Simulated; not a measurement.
# Ta2O5, RPBE: a self-consistent calculation at fixed positions

Program: an electronic-structure code (development build), plane waves with its own PAW datasets. The cell is strained, with displaced atoms. It was generated, and needn't be a real material.

## Input

Lengths are in Å, energies in eV and positions fractional. Keys for the starting density, mixing and convergence are left out.

```yaml
crystal:
  lattice:
    - [2.69149893, 2.38528048, 0.0366441]
    - [2.678181, -2.37047151, -0.00159145]
    - [1.84146894, -0.04006371, -5.6332447]
  atoms:
    - { symbol: Ta, position: [0.21004487, 0.20389675, 0.73369811] }
    - { symbol: Ta, position: [0.79935515, 0.79305014, 0.27451462] }
    - { symbol: O, position: [0.34589705, 0.02100136, 0.0643886] }
    - { symbol: O, position: [0.97970679, 0.673161, 0.93156313] }
    - { symbol: O, position: [0.77618763, 0.39699818, 0.68317702] }
    - { symbol: O, position: [0.60356461, 0.23285506, 0.32577973] }
    - { symbol: O, position: [0.2109101, 0.78538899, 0.5096484] }
kpoints:
  mp_grid: { grid: [5, 5, 3], shift: [0.0, 0.0, 0.5] }
magnetization:
  spin_polarized: false
scf:
  occupations: { method: fermi_dirac }
  lower_state_search: "off"
hamiltonian:
  pseudopotentials: { kind: paw }
  xc: rpbe
basis:
  ecutwfc: 420
```

## Result

- Free energy: -22736.6814 eV per cell, -3248.0973 eV per atom (its zero depends on the PAW datasets)
- Energy extrapolated to zero smearing: -22736.6792 eV per cell
- Valence electrons: 56
- k-points at the start of the run: 38
- Spin: not polarised

Electrons near each atom are the smooth valence density's integral over a sphere (radii in Å: Ta 1.40, O 0.95). The spheres may overlap, only waves up to 11 Å⁻¹ are summed, and the values aren't ionic charges.

| Atom | Electrons |
|---|---|
| Ta 1 | 11.99 |
| Ta 2 | 11.78 |
| O 3 | 5.73 |
| O 4 | 5.73 |
| O 5 | 5.99 |
| O 6 | 5.96 |
| O 7 | 5.78 |

Long-wave Fourier components of the smooth valence density, as its integral over the cell times exp(-iG·r), in electrons:

| h k l | d, Å | Re | Im |
|---|---|---|---|
| 0 0 1 | 5.645 | -2.66 | 0.69 |
| 1 0 0 | 3.501 | 4.34 | -0.53 |
| 0 1 0 | 3.465 | 4.41 | 0.72 |
| 0 1 1 | 3.290 | 11.6 | -4.88 |
| 1 0 1 | 3.278 | 11.6 | 4.78 |
| 0 0 2 | 2.822 | -6.79 | 0.52 |
| 1 0 -1 | 2.743 | -6.75 | -7.98 |
| 0 1 -1 | 2.702 | -5.58 | 7.29 |
| 1 1 1 | 2.653 | 0.23 | -0.08 |
| 1 1 0 | 2.557 | -5.86 | 0.45 |
| 0 1 2 | 2.467 | -2.24 | 8.33 |
| 1 0 2 | 2.445 | -4.12 | -7.88 |
| 1 -1 0 | 2.378 | -2.17 | -14.2 |
| 1 1 2 | 2.270 | -4.59 | 0.11 |

This state isn't known to be the ground state.
